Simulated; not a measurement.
# ScCo3B2Se4Nd4, PBE: a self-consistent calculation at fixed positions

Program: an electronic-structure code (development build), plane waves with its own PAW datasets. The cell is a stack of two films. It was generated, and needn't be a real material.

## Input

Lengths are in Å, energies in eV and positions fractional. Keys for the starting density, mixing and convergence are left out.

```yaml
crystal:
  lattice:
    - [4.580836, 0.090783, 0.050429]
    - [-2.369038, -3.98362, -0.064892]
    - [0.175412, 0.159364, 16.582166]
  atoms:
    - { symbol: Sc, position: [0.659025, 0.712895, 0.047406] }
    - { symbol: Co, position: [0.623402, 0.132284, 0.170547] }
    - { symbol: Co, position: [0.212389, 0.23427, 0.168451] }
    - { symbol: Co, position: [0.162973, 0.703556, 0.16646] }
    - { symbol: B, position: [0.322963, 0.036004, 0.057794] }
    - { symbol: B, position: [0.005252, 0.400351, 0.058371] }
    - { symbol: Se, position: [0.666261, 0.623367, 0.297238] }
    - { symbol: Se, position: [0.396537, 0.039616, 0.468735] }
    - { symbol: Se, position: [0.96942, 0.276125, 0.644085] }
    - { symbol: Se, position: [0.64533, 0.64922, 0.825011] }
    - { symbol: Nd, position: [0.062006, 0.32693, 0.362988] }
    - { symbol: Nd, position: [0.758547, 0.667358, 0.559021] }
    - { symbol: Nd, position: [0.395996, 0.033027, 0.74884] }
    - { symbol: Nd, position: [0.072535, 0.361335, 0.925962] }
kpoints:
  mp_grid: { grid: [5, 5, 1], shift: [0.0, 0.5, 0.5] }
magnetization:
  spin_polarized: false
scf:
  occupations: { method: fermi_dirac }
  lower_state_search: "off"
hamiltonian:
  pseudopotentials: { kind: paw }
  xc: pbe
basis:
  ecutwfc: 420
```

## Result

- Free energy: -69027.4990 eV per cell, -4930.5356 eV per atom (its zero depends on the PAW datasets)
- Energy extrapolated to zero smearing: -69026.1217 eV per cell
- Valence electrons: 188
- k-points at the start of the run: 13
- Spin: not polarised

Electrons near each atom are the smooth valence density's integral over a sphere (radii in Å: Sc 1.40, Co 1.39, B 1.15, Se 1.40, Nd 1.40). The spheres may overlap, only waves up to 11 Å⁻¹ are summed, and the values aren't ionic charges.

| Atom | Electrons |
|---|---|
| Sc 1 | 9.56 |
| Co 2 | 17.18 |
| Co 3 | 16.92 |
| Co 4 | 17.22 |
| B 5 | 2.50 |
| B 6 | 2.76 |
| Se 7 | 15.07 |
| Se 8 | 15.09 |
| Se 9 | 15.14 |
| Se 10 | 15.18 |
| Nd 11 | 11.60 |
| Nd 12 | 11.54 |
| Nd 13 | 11.58 |
| Nd 14 | 11.74 |

Long-wave Fourier components of the smooth valence density, as its integral over the cell times exp(-iG·r), in electrons:

| h k l | d, Å | Re | Im |
|---|---|---|---|
| 0 0 1 | 16.577 | 8.37 | -26.6 |
| 0 0 2 | 8.289 | -21.7 | -25.5 |
| 0 0 3 | 5.526 | -33.6 | -1.30 |
| 0 0 4 | 4.144 | -19.3 | 14.9 |
| 1 -1 0 | 4.027 | 2.78 | 4.32 |
| 1 -1 1 | 3.938 | -2.41 | 15.4 |
| 0 1 0 | 3.935 | -6.38 | -10.3 |
| 1 0 0 | 3.891 | -4.86 | 0.61 |
| 1 -1 -1 | 3.888 | 8.13 | 5.57 |
| 0 1 -1 | 3.845 | -4.95 | 5.72 |
| 0 1 1 | 3.813 | -11.2 | 5.04 |
| 1 0 1 | 3.795 | -13.4 | -3.23 |
| 1 0 -1 | 3.781 | 12.4 | -7.56 |
| 1 -1 2 | 3.663 | -4.51 | 19.7 |

This state isn't known to be the ground state.
